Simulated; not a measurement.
# S2PtRb2, r2SCAN with spin-orbit coupling: a self-consistent calculation at fixed positions

Program: an electronic-structure code (development build), plane waves with its own PAW datasets. The cell matches entry 1534324 of the Crystallography Open Database, at 1.043 times its volume per atom.

## Input

Lengths are in Å, energies in eV and positions fractional. Keys for the starting density, mixing and convergence are left out.

```yaml
crystal:
  lattice:
    - [0.0, 0.0, 3.691839]
    - [5.005281, -3.717195, 1.845919]
    - [5.005281, 3.717195, -1.845919]
  atoms:
    - { symbol: S, position: [0.705, 0.795, 0.205] }
    - { symbol: S, position: [0.295, 0.205, 0.795] }
    - { symbol: Pt, position: [0.0, 0.0, 0.0] }
    - { symbol: Rb, position: [0.5, 0.685, 0.685] }
    - { symbol: Rb, position: [0.5, 0.315, 0.315] }
kpoints:
  mp_grid: { grid: [5, 3, 3], shift: [0.5, 0.5, 0.5] }
magnetization:
  noncollinear: true
  spin_orbit: true
scf:
  occupations: { method: gaussian, width: 0.2169 }
hamiltonian:
  pseudopotentials: { kind: paw_fr }
  xc: r2scan
basis:
  ecutwfc: 500
```

## Result

- Free energy: -20876.2904 eV per cell, -4175.2581 eV per atom (its zero depends on the PAW datasets)
- Energy extrapolated to zero smearing: -20876.2904 eV per cell
- Valence electrons: 48
- k-points at the start of the run: 16
- Spin: spinor wavefunctions, with every site's spin moment under 0.01 μB

Electrons near each atom are the smooth valence density's integral over a sphere (radii in Å: S 1.32, Pt 1.40, Rb 1.40). The spheres may overlap, only waves up to 11 Å⁻¹ are summed, and the values aren't ionic charges.

| Atom | Electrons |
|---|---|
| S 1 | 5.42 |
| S 2 | 5.42 |
| Pt 3 | 17.09 |
| Rb 4 | 7.47 |
| Rb 5 | 7.47 |

Long-wave Fourier components of the smooth valence density, as its integral over the cell times exp(-iG·r), in electrons:

| h k l | d, Å | Re | Im |
|---|---|---|---|
| 0 0 1 | 5.968 | 12.9 | 0.00 |
| 0 1 0 | 5.968 | 12.9 | 0.00 |
| 0 1 1 | 5.005 | 15.1 | 0.00 |
| 0 1 -1 | 3.717 | 17.2 | 0.00 |
| 1 0 -1 | 3.464 | 9.46 | 0.00 |
| 1 1 0 | 3.464 | 9.46 | 0.00 |
| 1 1 -1 | 3.307 | 0.85 | 0.00 |
| 1 0 0 | 3.307 | 0.85 | 0.00 |
| 0 1 2 | 3.044 | 20.2 | 0.00 |
| 0 2 1 | 3.044 | 20.2 | 0.00 |
| 0 0 2 | 2.984 | 0.68 | 0.00 |
| 0 2 0 | 2.984 | 0.68 | 0.00 |
| 1 0 -2 | 2.759 | 13.9 | 0.00 |
| 1 1 1 | 2.759 | 13.9 | 0.00 |

This state isn't known to be the ground state.
